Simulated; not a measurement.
# AuK2Cl6, PBE: a self-consistent calculation at fixed positions

Program: an electronic-structure code (development build), plane waves with its own PAW datasets. The cell is a known structure type with other elements put in, then strained and with its atoms displaced. It was generated, and needn't be a real material.

## Input

Lengths are in Å, energies in eV and positions fractional. Keys for the starting density, mixing and convergence are left out.

```yaml
crystal:
  lattice:
    - [0.014973, 4.889473, 4.925061]
    - [4.860268, -0.004073, 4.944107]
    - [4.874271, 4.922523, -0.018076]
  atoms:
    - { symbol: Au, position: [0.00207, 0.999423, 0.99535] }
    - { symbol: K, position: [0.250953, 0.256742, 0.256967] }
    - { symbol: K, position: [0.753481, 0.746633, 0.75217] }
    - { symbol: Cl, position: [0.768646, 0.242312, 0.229472] }
    - { symbol: Cl, position: [0.232995, 0.764272, 0.236608] }
    - { symbol: Cl, position: [0.239826, 0.765559, 0.763723] }
    - { symbol: Cl, position: [0.77032, 0.235936, 0.759866] }
    - { symbol: Cl, position: [0.231757, 0.234186, 0.766721] }
    - { symbol: Cl, position: [0.762031, 0.759107, 0.237105] }
kpoints:
  mp_grid: { grid: [3, 3, 3], shift: [0.0, 0.0, 0.5] }
magnetization:
  spin_polarized: false
scf:
  occupations: { method: fermi_dirac }
  lower_state_search: "off"
hamiltonian:
  pseudopotentials: { kind: paw }
  xc: pbe
basis:
  ecutwfc: 420
```

## Result

- Free energy: -22710.3456 eV per cell, -2523.3717 eV per atom (its zero depends on the PAW datasets)
- Energy extrapolated to zero smearing: -22710.2891 eV per cell
- Valence electrons: 79
- k-points at the start of the run: 14
- Spin: not polarised

Electrons near each atom are the smooth valence density's integral over a sphere (radii in Å: Au 1.40, K 1.40, Cl 1.28). The spheres may overlap, only waves up to 11 Å⁻¹ are summed, and the values aren't ionic charges.

| Atom | Electrons |
|---|---|
| Au 1 | 18.25 |
| K 2 | 7.79 |
| K 3 | 7.79 |
| Cl 4 | 6.24 |
| Cl 5 | 6.24 |
| Cl 6 | 6.27 |
| Cl 7 | 6.25 |
| Cl 8 | 6.26 |
| Cl 9 | 6.22 |

Long-wave Fourier components of the smooth valence density, as its integral over the cell times exp(-iG·r), in electrons:

| h k l | d, Å | Re | Im |
|---|---|---|---|
| 0 0 1 | 5.687 | 19.1 | 0.48 |
| 0 1 0 | 5.665 | 18.5 | 0.07 |
| 1 1 1 | 5.660 | 19.9 | 0.28 |
| 1 0 0 | 5.636 | 19.8 | -0.22 |
| 1 1 0 | 4.944 | 12.6 | -0.92 |
| 1 0 1 | 4.908 | 12.7 | 0.86 |
| 0 1 1 | 4.860 | 12.6 | 1.30 |
| 0 1 -1 | 3.496 | 15.9 | -0.69 |
| 2 1 1 | 3.470 | 16.0 | -1.45 |
| 1 2 1 | 3.466 | 15.9 | -0.38 |
| 1 0 -1 | 3.465 | 16.0 | -0.42 |
| 1 1 2 | 3.463 | 15.9 | -0.18 |
| 1 -1 0 | 3.443 | 15.9 | -0.17 |
| 1 1 -1 | 2.982 | 10.7 | -0.62 |

This state isn't known to be the ground state.
